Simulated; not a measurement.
# Sc2Al2O2C2, a composed functional: a self-consistent calculation at fixed positions

Program: an electronic-structure code (development build), plane waves with its own PAW datasets. The cell is strained, with displaced atoms. It was generated, and needn't be a real material.

## Input

Lengths are in Å, energies in eV and positions fractional. Keys for the starting density, mixing and convergence are left out.

```yaml
crystal:
  lattice:
    - [1.621549, 2.799363, -0.013349]
    - [-1.574936, 2.772451, -0.006976]
    - [-0.035164, -1.893408, 9.776538]
  atoms:
    - { symbol: Sc, position: [0.986064, 0.001284, 0.998646] }
    - { symbol: Sc, position: [0.510922, 0.488223, 0.499485] }
    - { symbol: Al, position: [0.745652, 0.746468, 0.219047] }
    - { symbol: Al, position: [0.261433, 0.268383, 0.781705] }
    - { symbol: O, position: [0.199959, 0.196004, 0.59816] }
    - { symbol: O, position: [0.803625, 0.803133, 0.40203] }
    - { symbol: C, position: [0.612962, 0.628113, 0.854147] }
    - { symbol: C, position: [0.377136, 0.392254, 0.14237] }
kpoints:
  mp_grid: { grid: [5, 5, 1], shift: [0, 0, 0] }
magnetization:
  spin_polarized: false
scf:
  occupations: { method: gaussian, width: 0.0379 }
hamiltonian:
  pseudopotentials: { kind: paw }
  xc:
    exchange: hjs_pbesol
    correlation: pbesol
    exx: { coeff: 0.333, omega: 0.228 }
basis:
  ecutwfc: 420
```

## Result

The hybrid ran on the mesh above. Its free energy and density were then corrected to a 6×7×2 mesh, by adding the change that a PBEsol run showed between the two meshes.

- Free energy: -6935.9605 eV per cell, -866.9951 eV per atom (its zero depends on the PAW datasets)
- Valence electrons: 48
- k-points at the start of the run: 13
- Spin: not polarised

Electrons near each atom are the smooth valence density's integral over a sphere (radii in Å: Sc 1.40, Al 1.40, O 0.95, C 1.06). The spheres may overlap, only waves up to 11 Å⁻¹ are summed, and the values aren't ionic charges.

| Atom | Electrons |
|---|---|
| Sc 1 | 9.97 |
| Sc 2 | 10.13 |
| Al 3 | 3.40 |
| Al 4 | 3.45 |
| O 5 | 5.90 |
| O 6 | 5.90 |
| C 7 | 4.06 |
| C 8 | 4.04 |

Long-wave Fourier components of the smooth valence density, as its integral over the cell times exp(-iG·r), in electrons:

| h k l | d, Å | Re | Im |
|---|---|---|---|
| 0 0 1 | 9.770 | -3.65 | 0.12 |
| 0 0 2 | 4.885 | 16.1 | 0.17 |
| 0 0 3 | 3.256 | -3.34 | -0.05 |
| 1 0 0 | 2.778 | -0.71 | 0.78 |
| 1 1 -1 | 2.775 | -0.97 | 0.54 |
| 1 0 -1 | 2.747 | 4.32 | 0.15 |
| 0 1 0 | 2.740 | -0.55 | -0.24 |
| 1 1 0 | 2.733 | 4.56 | 0.58 |
| 0 1 -1 | 2.705 | 4.24 | 0.29 |
| 1 1 -2 | 2.610 | 9.90 | 0.53 |
| 1 0 1 | 2.603 | 9.58 | -0.05 |
| 0 1 1 | 2.576 | 9.43 | 0.63 |
| 1 0 -2 | 2.528 | 11.4 | 0.75 |
| 1 1 1 | 2.509 | 11.3 | 0.28 |

This state isn't known to be the ground state.
